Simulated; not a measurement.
# Re4Ru4, r2SCAN: a self-consistent calculation at fixed positions

Program: an electronic-structure code (development build), plane waves with its own PAW datasets. The cell is a known structure type with other elements put in, at an estimated volume. It was generated, and needn't be a real material.

## Input

Lengths are in Å, energies in eV and positions fractional. Keys for the starting density, mixing and convergence are left out.

```yaml
crystal:
  lattice:
    - [4.45199776, 2.77682303, 0.0]
    - [4.45199776, -2.77682303, 0.0]
    - [0.0, 0.0, 4.74616567]
  atoms:
    - { symbol: Re, position: [0.125, 0.125, 0.182] }
    - { symbol: Re, position: [0.625, 0.625, 0.182] }
    - { symbol: Re, position: [0.375, 0.375, 0.818] }
    - { symbol: Re, position: [0.875, 0.875, 0.818] }
    - { symbol: Ru, position: [0.375, 0.875, 0.672] }
    - { symbol: Ru, position: [0.875, 0.375, 0.672] }
    - { symbol: Ru, position: [0.125, 0.625, 0.328] }
    - { symbol: Ru, position: [0.625, 0.125, 0.328] }
kpoints:
  mp_grid: { grid: [4, 4, 4], shift: [0.0, 0.0, 0.0] }
magnetization:
  spin_polarized: false
scf:
  occupations: { method: tetrahedron }
hamiltonian:
  pseudopotentials: { kind: paw }
  xc: r2scan
basis:
  ecutwfc: 500
```

## Result

- Free energy: -67086.4648 eV per cell, -8385.8081 eV per atom (its zero depends on the PAW datasets)
- Valence electrons: 124
- k-points at the start of the run: 21
- Spin: not polarised

Electrons near each atom are the smooth valence density's integral over a sphere (radii in Å: Re 1.40, Ru 1.40). The spheres may overlap, only waves up to 11 Å⁻¹ are summed, and the values aren't ionic charges.

| Atom | Electrons |
|---|---|
| Re 1 | 13.76 |
| Re 2 | 13.76 |
| Re 3 | 13.76 |
| Re 4 | 13.76 |
| Ru 5 | 15.43 |
| Ru 6 | 15.43 |
| Ru 7 | 15.43 |
| Ru 8 | 15.43 |

Long-wave Fourier components of the smooth valence density, as its integral over the cell times exp(-iG·r), in electrons:

| h k l | d, Å | Re | Im |
|---|---|---|---|
| 0 0 1 | 4.746 | -5.06 | 0.00 |
| 1 1 1 | 3.247 | 4.08 | 0.00 |
| 1 1 -1 | 3.247 | -4.08 | 0.00 |
| 1 -1 0 | 2.777 | -5.73 | 0.00 |
| 1 -1 1 | 2.397 | 24.2 | 0.00 |
| 1 -1 -1 | 2.397 | 24.2 | 0.00 |
| 0 0 2 | 2.373 | -32.4 | 0.00 |
| 2 2 0 | 2.226 | -48.8 | 0.00 |
| 0 2 1 | 2.110 | -40.1 | 0.00 |
| 0 2 -1 | 2.110 | 40.1 | 0.00 |
| 2 0 1 | 2.110 | -40.1 | 0.00 |
| 2 0 -1 | 2.110 | 40.1 | 0.00 |
| 1 1 2 | 2.094 | -35.3 | 0.00 |
| 1 1 -2 | 2.094 | 35.3 | 0.00 |

This state isn't known to be the ground state.
